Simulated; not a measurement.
# Cu2Si2Lu, PBE: a self-consistent calculation at fixed positions

Program: an electronic-structure code (development build), plane waves with its own PAW datasets. The cell is a known structure type with other elements put in, at an estimated volume. It was generated, and needn't be a real material.

## Input

Lengths are in Å, energies in eV and positions fractional. Keys for the starting density, mixing and convergence are left out.

```yaml
crystal:
  lattice:
    - [0.0, 4.06688454, 0.0]
    - [4.06688454, 0.0, 0.0]
    - [2.03344277, 2.03344277, -4.89836335]
  atoms:
    - { symbol: Cu, position: [0.75, 0.25, 0.5], spin: 1.0 }
    - { symbol: Cu, position: [0.25, 0.75, 0.5], spin: 1.0 }
    - { symbol: Si, position: [0.375, 0.375, 0.25] }
    - { symbol: Si, position: [0.625, 0.625, 0.75] }
    - { symbol: Lu, position: [0.0, 0.0, 0.0] }
kpoints:
  mp_grid: { grid: [5, 5, 4], shift: [0.5, 0.5, 0.0] }
magnetization:
  spin_polarized: true
scf:
  occupations: { method: gaussian, width: 0.0272 }
hamiltonian:
  pseudopotentials: { kind: paw }
  xc: pbe
basis:
  ecutwfc: 420
```

## Result

- Free energy: -29256.8198 eV per cell, -5851.3640 eV per atom (its zero depends on the PAW datasets)
- Energy extrapolated to zero smearing: -29256.8186 eV per cell
- Valence electrons: 71
- k-points at the start of the run: 33
- Spin: collinear, with every site's spin moment under 0.01 μB

Electrons near each atom are the smooth valence density's integral over a sphere (radii in Å: Cu 1.40, Si 1.40, Lu 1.40). The spheres may overlap, only waves up to 11 Å⁻¹ are summed, and the values aren't ionic charges.

| Atom | Electrons |
|---|---|
| Cu 1 | 18.81 |
| Cu 2 | 18.81 |
| Si 3 | 3.53 |
| Si 4 | 3.53 |
| Lu 5 | 22.79 |

Long-wave Fourier components of the smooth valence density, as its integral over the cell times exp(-iG·r), in electrons:

| h k l | d, Å | Re | Im |
|---|---|---|---|
| 0 0 1 | 4.898 | -12.8 | 0.00 |
| 0 1 1 | 3.756 | 16.7 | 0.00 |
| 1 0 1 | 3.756 | 16.7 | 0.00 |
| 0 1 0 | 3.756 | 16.7 | 0.00 |
| 1 0 0 | 3.756 | 16.7 | 0.00 |
| 1 1 1 | 2.876 | -9.99 | 0.00 |
| 1 -1 0 | 2.876 | -10.0 | 0.00 |
| 0 1 2 | 2.546 | 16.2 | 0.00 |
| 1 0 2 | 2.546 | 16.2 | 0.00 |
| 0 1 -1 | 2.546 | 16.2 | 0.00 |
| 1 0 -1 | 2.546 | 16.2 | 0.00 |
| 1 1 2 | 2.480 | 41.4 | 0.00 |
| 1 1 0 | 2.480 | 41.4 | 0.00 |
| 1 -1 1 | 2.480 | 41.4 | 0.00 |

This state isn't known to be the ground state.
